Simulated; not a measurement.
# O4Cl2Bi2Ba2, PBE: a self-consistent calculation at fixed positions

Program: an electronic-structure code (development build), plane waves with its own PAW datasets. The cell is a known structure type with other elements put in, then strained and with its atoms displaced. It was generated, and needn't be a real material.

## Input

Lengths are in Å, energies in eV and positions fractional. Keys for the starting density, mixing and convergence are left out.

```yaml
crystal:
  lattice:
    - [5.753081, -0.000951, 0.006851]
    - [2.877642, -6.678533, 0.000489]
    - [-0.006593, -0.002438, -5.52602]
  atoms:
    - { symbol: O, position: [0.273294, 0.003884, 1.4e-05] }
    - { symbol: O, position: [0.749768, 0.016788, 0.503817] }
    - { symbol: O, position: [0.756214, 0.006388, 0.033187] }
    - { symbol: O, position: [0.25551, 0.004972, 0.494494] }
    - { symbol: Cl, position: [0.750908, 0.505765, 0.742145] }
    - { symbol: Cl, position: [0.248492, 0.489979, 0.239937] }
    - { symbol: Bi, position: [0.092048, 0.862859, 0.739728] }
    - { symbol: Bi, position: [0.9358, 0.126681, 0.249661] }
    - { symbol: Ba, position: [0.413462, 0.216908, 0.731501] }
    - { symbol: Ba, position: [0.61047, 0.775284, 0.253284] }
kpoints:
  mp_grid: { grid: [4, 3, 3], shift: [0.5, 0.0, 0.5] }
magnetization:
  spin_polarized: false
scf:
  occupations: { method: fermi_dirac }
  lower_state_search: "off"
hamiltonian:
  pseudopotentials: { kind: paw }
  xc: pbe
basis:
  ecutwfc: 420
```

## Result

- Free energy: -41129.1912 eV per cell, -4112.9191 eV per atom (its zero depends on the PAW datasets)
- Energy extrapolated to zero smearing: -41129.1912 eV per cell
- Valence electrons: 88
- k-points at the start of the run: 18
- Spin: not polarised

Electrons near each atom are the smooth valence density's integral over a sphere (radii in Å: O 0.95, Cl 1.28, Bi 1.40, Ba 1.40). The spheres may overlap, only waves up to 11 Å⁻¹ are summed, and the values aren't ionic charges.

| Atom | Electrons |
|---|---|
| O 1 | 5.68 |
| O 2 | 5.75 |
| O 3 | 5.73 |
| O 4 | 5.74 |
| Cl 5 | 6.20 |
| Cl 6 | 6.20 |
| Bi 7 | 12.78 |
| Bi 8 | 13.08 |
| Ba 9 | 7.52 |
| Ba 10 | 7.48 |

Long-wave Fourier components of the smooth valence density, as its integral over the cell times exp(-iG·r), in electrons:

| h k l | d, Å | Re | Im |
|---|---|---|---|
| 0 1 0 | 6.678 | 30.6 | -0.77 |
| 0 0 1 | 5.526 | -1.68 | -1.33 |
| 1 1 0 | 5.284 | 11.2 | -0.70 |
| 1 0 0 | 5.283 | 8.76 | -0.88 |
| 0 1 1 | 4.259 | -5.56 | -1.05 |
| 0 1 -1 | 4.256 | 4.18 | 1.77 |
| 1 0 -1 | 3.824 | -6.60 | 1.29 |
| 1 1 -1 | 3.823 | 2.56 | -0.81 |
| 1 1 1 | 3.816 | -4.13 | 0.72 |
| 1 0 1 | 3.814 | 6.01 | -1.36 |
| 1 2 0 | 3.522 | 13.0 | -0.30 |
| 1 -1 0 | 3.520 | 7.36 | -0.87 |
| 0 2 0 | 3.339 | 17.9 | -2.20 |
| 1 -1 -1 | 2.972 | -29.2 | 3.65 |

This state isn't known to be the ground state.
